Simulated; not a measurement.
# O8I2Ag4, r2SCAN: a self-consistent calculation at fixed positions

Program: an electronic-structure code (development build), plane waves with its own PAW datasets. The cell is a known structure type with other elements put in, then strained and with its atoms displaced. It was generated, and needn't be a real material.

## Input

Lengths are in Å, energies in eV and positions fractional. Keys for the starting density, mixing and convergence are left out.

```yaml
crystal:
  lattice:
    - [-3.094491, 5.508843, 0.332769]
    - [3.137731, 0.441565, 6.830862]
    - [3.297992, 5.627403, 0.278283]
  atoms:
    - { symbol: O, position: [0.800363, 0.099695, 0.261421] }
    - { symbol: O, position: [0.297764, 0.104575, 0.141135] }
    - { symbol: O, position: [0.138308, 0.394302, 0.308172] }
    - { symbol: O, position: [0.26216, 0.402388, 0.802518] }
    - { symbol: O, position: [0.187705, 0.88761, 0.754247] }
    - { symbol: O, position: [0.693684, 0.888656, 0.870846] }
    - { symbol: O, position: [0.849202, 0.608297, 0.704441] }
    - { symbol: O, position: [0.738929, 0.604255, 0.196762] }
    - { symbol: I, position: [0.128567, 0.256033, 0.125301] }
    - { symbol: I, position: [0.877001, 0.744688, 0.869993] }
    - { symbol: Ag, position: [0.459726, 0.250682, 0.437324] }
    - { symbol: Ag, position: [0.798631, 0.241303, 0.805207] }
    - { symbol: Ag, position: [0.560452, 0.753283, 0.548] }
    - { symbol: Ag, position: [0.201181, 0.754319, 0.193307] }
kpoints:
  mp_grid: { grid: [4, 3, 4], shift: [0.5, 0.0, 0.5] }
magnetization:
  spin_polarized: false
scf:
  occupations: { method: gaussian, width: 0.2831 }
  lower_state_search: "off"
hamiltonian:
  pseudopotentials: { kind: paw }
  xc: r2scan
basis:
  ecutwfc: 500
```

## Result

- Free energy: -49998.0804 eV per cell, -3571.2915 eV per atom (its zero depends on the PAW datasets)
- Energy extrapolated to zero smearing: -49998.0255 eV per cell
- Valence electrons: 158
- k-points at the start of the run: 24
- Spin: not polarised

Electrons near each atom are the smooth valence density's integral over a sphere (radii in Å: O 0.95, I 1.40, Ag 1.40). The spheres may overlap, only waves up to 11 Å⁻¹ are summed, and the values aren't ionic charges.

| Atom | Electrons |
|---|---|
| O 1 | 5.67 |
| O 2 | 5.90 |
| O 3 | 5.70 |
| O 4 | 5.80 |
| O 5 | 5.74 |
| O 6 | 5.90 |
| O 7 | 5.77 |
| O 8 | 5.80 |
| I 9 | 17.09 |
| I 10 | 17.40 |
| Ag 11 | 17.76 |
| Ag 12 | 17.74 |
| Ag 13 | 17.77 |
| Ag 14 | 17.74 |

Long-wave Fourier components of the smooth valence density, as its integral over the cell times exp(-iG·r), in electrons:

| h k l | d, Å | Re | Im |
|---|---|---|---|
| 0 1 0 | 6.826 | 0.36 | 0.81 |
| 1 0 1 | 5.540 | -0.87 | -0.63 |
| 0 1 1 | 5.276 | -7.40 | 0.12 |
| 1 0 0 | 5.187 | 4.12 | 1.96 |
| 0 0 1 | 5.134 | 6.36 | -1.25 |
| 1 -1 0 | 4.937 | 5.17 | -0.16 |
| 1 1 1 | 4.555 | 2.61 | 0.12 |
| 1 -1 1 | 4.085 | -4.08 | -0.13 |
| 1 1 0 | 3.622 | -13.0 | 1.49 |
| 0 2 1 | 3.607 | -10.5 | -0.30 |
| 0 1 -1 | 3.474 | 14.3 | 0.48 |
| 0 2 0 | 3.413 | -67.1 | 0.15 |
| 1 -2 0 | 3.375 | -15.4 | -1.01 |
| 1 1 2 | 3.227 | -58.5 | -0.83 |

This state isn't known to be the ground state.
